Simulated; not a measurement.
# Se4In2ZnAu, a composed functional: a self-consistent calculation at fixed positions

Program: an electronic-structure code (development build), plane waves with its own PAW datasets. The cell is a crystal's, with a point defect. It was generated, and needn't be a real material.

## Input

Lengths are in Å, energies in eV and positions fractional. Keys for the starting density, mixing and convergence are left out.

```yaml
crystal:
  lattice:
    - [0.037099, 6.132832, -0.09586]
    - [5.946759, 0.037099, -0.283458]
    - [3.275337, 3.180808, -5.989987]
  atoms:
    - { symbol: Se, position: [0.348397, 0.357943, 0.774724] }
    - { symbol: Se, position: [0.606125, 0.097741, 0.28431] }
    - { symbol: Se, position: [0.898844, 0.849533, 0.769699] }
    - { symbol: Se, position: [0.16207, 0.643843, 0.261449] }
    - { symbol: In, position: [0.698112, 0.260448, 0.492554] }
    - { symbol: Zn, position: [0.020432, 0.011338, 0.998928] }
    - { symbol: In, position: [0.496821, 0.491949, 0.008575] }
    - { symbol: Au, position: [0.371906, 0.884335, 0.660315] }
kpoints:
  mp_grid: { grid: [4, 4, 3], shift: [0.0, 0.0, 0.5] }
magnetization:
  spin_polarized: false
scf:
  occupations: { method: fermi_dirac }
  lower_state_search: "off"
hamiltonian:
  pseudopotentials: { kind: paw }
  xc: { exchange: r2scan, correlation: pbe }
basis:
  ecutwfc: 500
```

## Result

- Free energy: -49621.2687 eV per cell, -6202.6586 eV per atom (its zero depends on the PAW datasets)
- Energy extrapolated to zero smearing: -49621.2450 eV per cell
- Valence electrons: 121
- k-points at the start of the run: 26
- Spin: not polarised

Electrons near each atom are the smooth valence density's integral over a sphere (radii in Å: Se 1.40, In 1.40, Zn 1.40, Au 1.40). The spheres may overlap, only waves up to 11 Å⁻¹ are summed, and the values aren't ionic charges.

| Atom | Electrons |
|---|---|
| Se 1 | 15.21 |
| Se 2 | 15.53 |
| Se 3 | 15.07 |
| Se 4 | 14.98 |
| In 5 | 11.55 |
| Zn 6 | 11.21 |
| In 7 | 11.46 |
| Au 8 | 18.24 |

Long-wave Fourier components of the smooth valence density, as its integral over the cell times exp(-iG·r), in electrons:

| h k l | d, Å | Re | Im |
|---|---|---|---|
| 0 0 1 | 5.778 | 1.72 | 13.1 |
| 0 1 1 | 5.491 | -15.1 | 12.1 |
| 1 0 1 | 5.487 | 21.0 | -9.21 |
| 1 0 0 | 5.347 | -15.2 | -9.62 |
| 0 1 0 | 5.079 | 13.3 | 2.42 |
| 1 1 1 | 4.282 | 21.8 | -1.81 |
| 1 -1 0 | 4.239 | -4.90 | -6.60 |
| 1 1 2 | 3.601 | 3.09 | -39.3 |
| 1 -1 -1 | 3.498 | 33.4 | -33.1 |
| 0 1 2 | 3.381 | 5.22 | -21.6 |
| 1 -1 1 | 3.344 | 43.3 | 36.9 |
| 1 0 2 | 3.309 | -7.80 | 21.8 |
| 1 1 0 | 3.299 | 21.3 | 33.0 |
| 1 0 -1 | 3.217 | 1.86 | -3.92 |

This state isn't known to be the ground state.
